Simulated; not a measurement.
# Pr3InN, a composed functional: a self-consistent calculation at fixed positions

Program: an electronic-structure code (development build), plane waves with its own PAW datasets. The cell is strained, with displaced atoms. It was generated, and needn't be a real material.

## Input

Lengths are in Å, energies in eV and positions fractional. Keys for the starting density, mixing and convergence are left out.

```yaml
crystal:
  lattice:
    - [5.034894, -0.041903, 0.06739]
    - [-0.041903, 5.039924, 0.092833]
    - [0.06739, 0.092833, 5.084313]
  atoms:
    - { symbol: Pr, position: [0.475769, 0.476266, 0.939782] }
    - { symbol: Pr, position: [0.020476, 0.524955, 0.486623] }
    - { symbol: Pr, position: [0.537462, 0.984347, 0.482081] }
    - { symbol: In, position: [0.968494, 0.979243, 0.025369] }
    - { symbol: "N", position: [0.50152, 0.516323, 0.507928] }
kpoints:
  mp_grid: { grid: [4, 4, 4], shift: [0.5, 0.0, 0.0] }
magnetization:
  spin_polarized: false
scf:
  occupations: { method: fermi_dirac }
  lower_state_search: "off"
hamiltonian:
  pseudopotentials: { kind: paw }
  xc:
    exchange: { pbe: { weight: 1.0, kappa: 0.593, mu: 0.2364 } }
    correlation: pbesol
basis:
  ecutwfc: 420
```

## Result

- Free energy: -26869.4549 eV per cell, -5373.8910 eV per atom (its zero depends on the PAW datasets)
- Energy extrapolated to zero smearing: -26868.8511 eV per cell
- Valence electrons: 57
- k-points at the start of the run: 32
- Spin: not polarised

Electrons near each atom are the smooth valence density's integral over a sphere (radii in Å: Pr 1.40, In 1.40, N 1.02). The spheres may overlap, only waves up to 11 Å⁻¹ are summed, and the values aren't ionic charges.

| Atom | Electrons |
|---|---|
| Pr 1 | 10.57 |
| Pr 2 | 10.50 |
| Pr 3 | 10.52 |
| In 4 | 11.52 |
| N 5 | 4.85 |

Long-wave Fourier components of the smooth valence density, as its integral over the cell times exp(-iG·r), in electrons:

| h k l | d, Å | Re | Im |
|---|---|---|---|
| 0 0 1 | 5.080 | -3.92 | 0.19 |
| 0 1 0 | 5.037 | -3.08 | 2.85 |
| 1 0 0 | 5.033 | -3.11 | 1.69 |
| 0 1 1 | 3.645 | 6.79 | -6.48 |
| 1 0 1 | 3.625 | 6.64 | -4.03 |
| 1 -1 0 | 3.591 | 6.06 | 3.09 |
| 1 1 0 | 3.530 | 5.26 | 7.24 |
| 1 0 -1 | 3.528 | 5.04 | 3.88 |
| 0 1 -1 | 3.513 | 5.29 | 2.31 |
| 1 1 1 | 2.962 | 19.1 | 4.05 |
| 1 -1 -1 | 2.942 | 19.2 | -3.48 |
| 1 -1 1 | 2.923 | 19.5 | 0.60 |
| 1 1 -1 | 2.840 | 17.9 | 0.00 |
| 0 0 2 | 2.540 | 20.5 | 2.25 |

This state isn't known to be the ground state.
